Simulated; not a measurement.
# BiPb, a composed functional: a self-consistent calculation at fixed positions

Program: an electronic-structure code (development build), plane waves with its own PAW datasets. The cell is a known structure type with other elements put in, at an estimated volume. It was generated, and needn't be a real material.

## Input

Lengths are in Å, energies in eV and positions fractional. Keys for the starting density, mixing and convergence are left out.

```yaml
crystal:
  lattice:
    - [0.0, 3.230026, 3.230026]
    - [3.230026, 0.0, 3.230026]
    - [3.230026, 3.230026, 0.0]
  atoms:
    - { symbol: Bi, position: [0.0, 0.0, 0.0] }
    - { symbol: Pb, position: [0.5, 0.5, 0.5] }
kpoints:
  mp_grid: { grid: [3, 3, 3], shift: [0, 0, 0] }
magnetization:
  spin_polarized: false
scf:
  occupations: { method: fermi_dirac }
hamiltonian:
  pseudopotentials: { kind: paw }
  xc: { preset: r2scan0, exx: 0.061 }
basis:
  ecutwfc: 500
```

## Result

The hybrid ran on the mesh above. Its free energy and density were then corrected to a 5×5×5 mesh, by adding the change that an r2SCAN run showed between the two meshes.

- Free energy: -24330.4974 eV per cell, -12165.2487 eV per atom (its zero depends on the PAW datasets)
- Valence electrons: 29
- k-points at the start of the run: 4
- Spin: not polarised

Electrons near each atom are the smooth valence density's integral over a sphere (radii in Å: Bi 1.40, Pb 1.40). The spheres may overlap, only waves up to 11 Å⁻¹ are summed, and the values aren't ionic charges.

| Atom | Electrons |
|---|---|
| Bi 1 | 12.83 |
| Pb 2 | 11.97 |

Long-wave Fourier components of the smooth valence density, as its integral over the cell times exp(-iG·r), in electrons:

| h k l | d, Å | Re | Im |
|---|---|---|---|
| 0 0 1 | 3.730 | 0.59 | 0.00 |
| 0 1 0 | 3.730 | 0.59 | 0.00 |
| 1 0 0 | 3.730 | 0.59 | 0.00 |
| 1 1 1 | 3.730 | 0.59 | 0.00 |
| 0 1 1 | 3.230 | 16.5 | 0.00 |
| 1 0 1 | 3.230 | 16.5 | 0.00 |
| 1 1 0 | 3.230 | 16.5 | 0.00 |
| 0 1 -1 | 2.284 | 10.8 | 0.00 |
| 1 0 -1 | 2.284 | 10.8 | 0.00 |
| 1 1 2 | 2.284 | 10.8 | 0.00 |
| 1 2 1 | 2.284 | 10.8 | 0.00 |
| 1 -1 0 | 2.284 | 10.8 | 0.00 |
| 2 1 1 | 2.284 | 10.8 | 0.00 |
| 0 1 2 | 1.948 | 0.06 | 0.00 |

This state isn't known to be the ground state.
